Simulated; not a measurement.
# LiCs2F6S, PBE: a self-consistent calculation at fixed positions

Program: an electronic-structure code (development build), plane waves with its own PAW datasets. The cell is a known structure type with other elements put in, then strained and with its atoms displaced. It was generated, and needn't be a real material.

## Input

Lengths are in Å, energies in eV and positions fractional. Keys for the starting density, mixing and convergence are left out.

```yaml
crystal:
  lattice:
    - [3.187017, 5.52653, -0.032942]
    - [-3.129592, 5.493376, 0.013145]
    - [-0.03751, -0.009303, 5.138182]
  atoms:
    - { symbol: Li, position: [0.009712, 0.991466, 0.511947] }
    - { symbol: Cs, position: [0.319697, 0.341046, 0.265728] }
    - { symbol: Cs, position: [0.674456, 0.668326, 0.730542] }
    - { symbol: F, position: [0.138985, 0.146681, 0.750482] }
    - { symbol: F, position: [0.715446, 0.139342, 0.772354] }
    - { symbol: F, position: [0.152137, 0.705395, 0.769243] }
    - { symbol: F, position: [0.278044, 0.864307, 0.223079] }
    - { symbol: F, position: [0.850835, 0.877798, 0.231161] }
    - { symbol: F, position: [0.860047, 0.282715, 0.238912] }
    - { symbol: S, position: [0.992435, 0.011485, 0.004087] }
kpoints:
  mp_grid: { grid: [3, 4, 4], shift: [0.5, 0.0, 0.0] }
magnetization:
  spin_polarized: false
scf:
  occupations: { method: fermi_dirac }
  lower_state_search: "off"
hamiltonian:
  pseudopotentials: { kind: paw }
  xc: pbe
basis:
  ecutwfc: 420
```

## Result

- Free energy: -17301.8464 eV per cell, -1730.1846 eV per atom (its zero depends on the PAW datasets)
- Energy extrapolated to zero smearing: -17301.7508 eV per cell
- Valence electrons: 69
- k-points at the start of the run: 26
- Spin: not polarised

Electrons near each atom are the smooth valence density's integral over a sphere (radii in Å: Li 1.40, Cs 1.40, F 0.96, S 1.32). The spheres may overlap, only waves up to 11 Å⁻¹ are summed, and the values aren't ionic charges.

| Atom | Electrons |
|---|---|
| Li 1 | 3.36 |
| Cs 2 | 6.69 |
| Cs 3 | 6.69 |
| F 4 | 6.67 |
| F 5 | 6.67 |
| F 6 | 6.67 |
| F 7 | 6.67 |
| F 8 | 6.68 |
| F 9 | 6.68 |
| S 10 | 5.47 |

Long-wave Fourier components of the smooth valence density, as its integral over the cell times exp(-iG·r), in electrons:

| h k l | d, Å | Re | Im |
|---|---|---|---|
| 1 1 0 | 5.510 | 14.1 | 0.13 |
| 1 0 0 | 5.504 | 14.9 | -0.23 |
| 0 1 0 | 5.455 | 14.4 | -0.88 |
| 0 0 1 | 5.138 | 4.60 | 0.21 |
| 1 0 -1 | 3.783 | 2.74 | 0.59 |
| 1 1 -1 | 3.764 | 3.08 | 1.41 |
| 0 1 1 | 3.760 | 1.98 | -0.40 |
| 1 1 1 | 3.751 | 3.72 | 0.24 |
| 1 0 1 | 3.729 | 2.01 | 0.00 |
| 0 1 -1 | 3.720 | 3.97 | 1.32 |
| 2 1 0 | 3.190 | 2.43 | -0.66 |
| 1 2 0 | 3.161 | 2.32 | 0.35 |
| 1 -1 0 | 3.158 | 2.01 | 2.07 |
| 2 2 0 | 2.755 | -12.8 | 0.78 |

This state isn't known to be the ground state.
